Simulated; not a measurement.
# LuPd2GeGa, r2SCAN: a self-consistent calculation at fixed positions

Program: an electronic-structure code (development build), plane waves with its own PAW datasets. The cell is a crystal's, with a point defect. It was generated, and needn't be a real material.

## Input

Lengths are in Å, energies in eV and positions fractional. Keys for the starting density, mixing and convergence are left out.

```yaml
crystal:
  lattice:
    - [-0.06196, 4.061229, -0.003256]
    - [3.999542, -0.06196, 0.025933]
    - [1.93677, 2.003655, -4.915692]
  atoms:
    - { symbol: Lu, position: [0.005213, 0.986864, 0.009704] }
    - { symbol: Pd, position: [0.751558, 0.245694, 0.50587] }
    - { symbol: Pd, position: [0.230114, 0.739198, 0.512754] }
    - { symbol: Ge, position: [0.401073, 0.360924, 0.241519] }
    - { symbol: Ga, position: [0.611417, 0.603179, 0.778031] }
kpoints:
  mp_grid: { grid: [5, 5, 4], shift: [0.0, 0.5, 0.5] }
magnetization:
  spin_polarized: false
scf:
  occupations: { method: cold, width: 0.0509 }
  lower_state_search: "off"
hamiltonian:
  pseudopotentials: { kind: paw }
  xc: r2scan
basis:
  ecutwfc: 500
```

## Result

- Free energy: -36811.6563 eV per cell, -7362.3313 eV per atom (its zero depends on the PAW datasets)
- Energy extrapolated to zero smearing: -36811.6562 eV per cell
- Valence electrons: 88
- k-points at the start of the run: 50
- Spin: not polarised

Electrons near each atom are the smooth valence density's integral over a sphere (radii in Å: Lu 1.40, Pd 1.40, Ge 1.40, Ga 1.40). The spheres may overlap, only waves up to 11 Å⁻¹ are summed, and the values aren't ionic charges.

| Atom | Electrons |
|---|---|
| Lu 1 | 22.84 |
| Pd 2 | 17.71 |
| Pd 3 | 17.71 |
| Ge 4 | 13.61 |
| Ga 5 | 12.74 |

Long-wave Fourier components of the smooth valence density, as its integral over the cell times exp(-iG·r), in electrons:

| h k l | d, Å | Re | Im |
|---|---|---|---|
| 0 0 1 | 4.927 | -6.51 | -0.47 |
| 1 0 1 | 3.755 | 3.28 | 0.17 |
| 1 0 0 | 3.752 | 4.41 | -0.30 |
| 0 1 0 | 3.721 | 3.49 | -0.63 |
| 0 1 1 | 3.688 | 2.98 | 0.03 |
| 1 -1 0 | 2.893 | 12.1 | -5.01 |
| 1 1 1 | 2.806 | 12.5 | -1.01 |
| 1 0 2 | 2.555 | 26.4 | -3.74 |
| 0 1 -1 | 2.554 | 26.3 | 3.66 |
| 1 0 -1 | 2.552 | 22.5 | -0.02 |
| 0 1 2 | 2.522 | 25.0 | -0.30 |
| 1 -1 1 | 2.506 | 34.9 | -4.14 |
| 1 -1 -1 | 2.484 | 38.2 | 0.68 |
| 0 0 2 | 2.463 | 18.0 | -2.25 |

This state isn't known to be the ground state.
